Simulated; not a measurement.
# TmSi2Co2, PBE: a self-consistent calculation at fixed positions

Program: an electronic-structure code (development build), plane waves with its own PAW datasets. The cell is a known structure type with other elements put in, at an estimated volume. It was generated, and needn't be a real material.

## Input

Lengths are in Å, energies in eV and positions fractional. Keys for the starting density, mixing and convergence are left out.

```yaml
crystal:
  lattice:
    - [0.0, 3.969459, 0.0]
    - [3.969459, 0.0, 0.0]
    - [1.984729, 1.984729, -4.740498]
  atoms:
    - { symbol: Tm, position: [0.0, 0.0, 0.0] }
    - { symbol: Si, position: [0.385, 0.385, 0.23] }
    - { symbol: Si, position: [0.615, 0.615, 0.77] }
    - { symbol: Co, position: [0.75, 0.25, 0.5] }
    - { symbol: Co, position: [0.25, 0.75, 0.5] }
kpoints:
  mp_grid: { grid: [5, 5, 4], shift: [0.0, 0.0, 0.0] }
magnetization:
  spin_polarized: false
scf:
  occupations: { method: fermi_dirac }
  lower_state_search: "off"
hamiltonian:
  pseudopotentials: { kind: paw }
  xc: pbe
basis:
  ecutwfc: 420
```

## Result

- Free energy: -24438.5317 eV per cell, -4887.7063 eV per atom (its zero depends on the PAW datasets)
- Energy extrapolated to zero smearing: -24438.3154 eV per cell
- Valence electrons: 65
- k-points at the start of the run: 33
- Spin: not polarised

Electrons near each atom are the smooth valence density's integral over a sphere (radii in Å: Tm 1.40, Si 1.40, Co 1.39). The spheres may overlap, only waves up to 11 Å⁻¹ are summed, and the values aren't ionic charges.

| Atom | Electrons |
|---|---|
| Tm 1 | 20.92 |
| Si 2 | 3.84 |
| Si 3 | 3.84 |
| Co 4 | 16.88 |
| Co 5 | 16.88 |

Long-wave Fourier components of the smooth valence density, as its integral over the cell times exp(-iG·r), in electrons:

| h k l | d, Å | Re | Im |
|---|---|---|---|
| 0 0 1 | 4.740 | -10.0 | 0.00 |
| 0 1 0 | 3.662 | 14.9 | 0.00 |
| 0 1 1 | 3.662 | 14.9 | 0.00 |
| 1 0 0 | 3.662 | 14.9 | 0.00 |
| 1 0 1 | 3.662 | 14.9 | 0.00 |
| 1 1 1 | 2.807 | -7.45 | 0.00 |
| 1 -1 0 | 2.807 | -7.45 | 0.00 |
| 0 1 2 | 2.472 | 14.4 | 0.00 |
| 0 1 -1 | 2.472 | 14.4 | 0.00 |
| 1 0 2 | 2.472 | 14.4 | 0.00 |
| 1 0 -1 | 2.472 | 14.4 | 0.00 |
| 1 1 0 | 2.415 | 35.9 | 0.00 |
| 1 1 2 | 2.415 | 35.9 | 0.00 |
| 1 -1 1 | 2.415 | 35.9 | 0.00 |

This state isn't known to be the ground state.
